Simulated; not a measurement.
# Co2As2, PBE +U: a self-consistent calculation at fixed positions

Program: an electronic-structure code (development build), plane waves with its own PAW datasets. The cell is a known structure type with other elements put in, at an estimated volume. It was generated, and needn't be a real material.

## Input

Lengths are in Å, energies in eV and positions fractional. Keys for the starting density, mixing and convergence are left out.

```yaml
crystal:
  lattice:
    - [5.0185166, 2.5092583, 2.5092583]
    - [2.5092583, 5.0185166, 2.5092583]
    - [2.5092583, 2.5092583, 5.0185166]
  atoms:
    - { symbol: Co, position: [0.0, 0.0, 0.0], spin: 4.0 }
    - { symbol: Co, position: [0.5, 0.5, 0.5], spin: 4.0 }
    - { symbol: As, position: [0.25, 0.25, 0.25] }
    - { symbol: As, position: [0.75, 0.75, 0.75] }
kpoints:
  mp_grid: { grid: [6, 6, 6], shift: [0.5, 0.5, 0.5] }
magnetization:
  spin_polarized: true
scf:
  occupations: { method: fermi_dirac, width: 0.0415 }
hamiltonian:
  pseudopotentials: { kind: paw }
  xc: pbe
  hubbard:
    projectors: all-electron-ortho-atomic
    sites: [{ species: Co, l: d, u_eff: 5.01 }]
basis:
  ecutwfc: 420
```

## Result

- Free energy: -19958.8755 eV per cell, -4989.7189 eV per atom (its zero depends on the PAW datasets)
- Energy extrapolated to zero smearing: -19958.8699 eV per cell
- Valence electrons: 64
- k-points at the start of the run: 108 (the crystal's symmetry wasn't imposed)
- Spin: collinear
- Total spin moment of the cell: about 3.1 μB

Electrons near each atom are the smooth valence density's integral over a sphere (radii in Å: Co 1.39, As 1.40). The spheres may overlap, only waves up to 11 Å⁻¹ are summed, and the values aren't ionic charges. The spin moments are the program's own, from other spheres that don't overlap.

| Atom | Electrons | Spin moment, μB |
|---|---|---|
| Co 1 | 16.61 | 1.75 |
| Co 2 | 16.61 | 1.75 |
| As 3 | 14.18 | -0.16 |
| As 4 | 14.18 | -0.16 |

Long-wave Fourier components of the smooth valence density, as the integral over the cell of the density times exp(-iG·r), in electrons:

| h k l | d, Å | Re | Im |
|---|---|---|---|
| 1 1 0 | 2.897 | 5.11 | 0.00 |
| 0 1 1 | 2.897 | 5.13 | 0.00 |
| 1 0 1 | 2.897 | 5.13 | 0.00 |
| 2 2 2 | 2.897 | 5.11 | 0.00 |
| 2 1 1 | 2.509 | 40.3 | 0.00 |
| 1 1 2 | 2.509 | 40.1 | 0.00 |
| 1 2 1 | 2.509 | 40.3 | 0.00 |
| 1 0 -1 | 1.774 | 29.8 | 0.00 |
| 3 2 3 | 1.774 | 29.8 | 0.00 |
| 3 3 2 | 1.774 | 29.7 | 0.00 |
| 0 1 -1 | 1.774 | 29.8 | 0.00 |
| 1 -1 0 | 1.774 | 29.7 | 0.00 |
| 2 3 3 | 1.774 | 29.8 | 0.00 |
| 0 0 2 | 1.513 | 4.02 | 0.00 |

This state isn't known to be the ground state.
